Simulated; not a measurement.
# TmY3In2, PBE: a self-consistent calculation at fixed positions

Program: an electronic-structure code (development build), plane waves with its own PAW datasets. The cell is a crystal's, with a point defect. It was generated, and needn't be a real material.

## Input

Lengths are in Å, energies in eV and positions fractional. Keys for the starting density, mixing and convergence are left out.

```yaml
crystal:
  lattice:
    - [5.133024, -0.18077, -8.5e-05]
    - [-2.723063, 4.73554, 0.139266]
    - [-0.000108, 0.203271, 6.608843]
  atoms:
    - { symbol: Tm, position: [0.346954, 0.652527, 0.75558] }
    - { symbol: "Y", position: [0.646772, 0.326455, 0.218989] }
    - { symbol: In, position: [0.255258, 0.642118, 0.216172] }
    - { symbol: In, position: [0.714585, 0.363693, 0.731673] }
    - { symbol: "Y", position: [0.006266, 0.963541, 0.004665] }
    - { symbol: "Y", position: [0.01033, 0.987385, 0.507954] }
kpoints:
  mp_grid: { grid: [4, 4, 3], shift: [0.0, 0.5, 0.5] }
magnetization:
  spin_polarized: false
scf:
  occupations: { method: fermi_dirac }
  lower_state_search: "off"
hamiltonian:
  pseudopotentials: { kind: paw }
  xc: pbe
basis:
  ecutwfc: 420
```

## Result

- Free energy: -35653.9970 eV per cell, -5942.3328 eV per atom (its zero depends on the PAW datasets)
- Energy extrapolated to zero smearing: -35653.7491 eV per cell
- Valence electrons: 82
- k-points at the start of the run: 24
- Spin: not polarised

Electrons near each atom are the smooth valence density's integral over a sphere (radii in Å: Tm 1.40, Y 1.40, In 1.40). The spheres may overlap, only waves up to 11 Å⁻¹ are summed, and the values aren't ionic charges.

| Atom | Electrons |
|---|---|
| Tm 1 | 20.98 |
| Y 2 | 9.02 |
| In 3 | 11.72 |
| In 4 | 11.65 |
| Y 5 | 8.97 |
| Y 6 | 8.89 |

Long-wave Fourier components of the smooth valence density, as its integral over the cell times exp(-iG·r), in electrons:

| h k l | d, Å | Re | Im |
|---|---|---|---|
| 0 0 1 | 6.600 | 3.64 | 12.3 |
| 0 1 0 | 4.630 | -12.4 | 11.4 |
| 1 -1 0 | 4.620 | -8.51 | 6.25 |
| 1 0 0 | 4.358 | -2.89 | -10.5 |
| 0 1 1 | 3.904 | -8.16 | -4.74 |
| 1 -1 -1 | 3.835 | 7.70 | 2.45 |
| 1 -1 1 | 3.737 | -11.1 | -1.05 |
| 1 0 1 | 3.690 | 1.10 | -9.98 |
| 0 1 -1 | 3.687 | 4.84 | 9.94 |
| 1 0 -1 | 3.586 | -2.92 | 5.46 |
| 0 0 2 | 3.300 | -26.0 | -7.19 |
| 0 1 2 | 2.768 | 27.0 | -4.39 |
| 1 -2 0 | 2.728 | 41.3 | -5.14 |
| 1 -1 -2 | 2.721 | 26.7 | -13.4 |

This state isn't known to be the ground state.
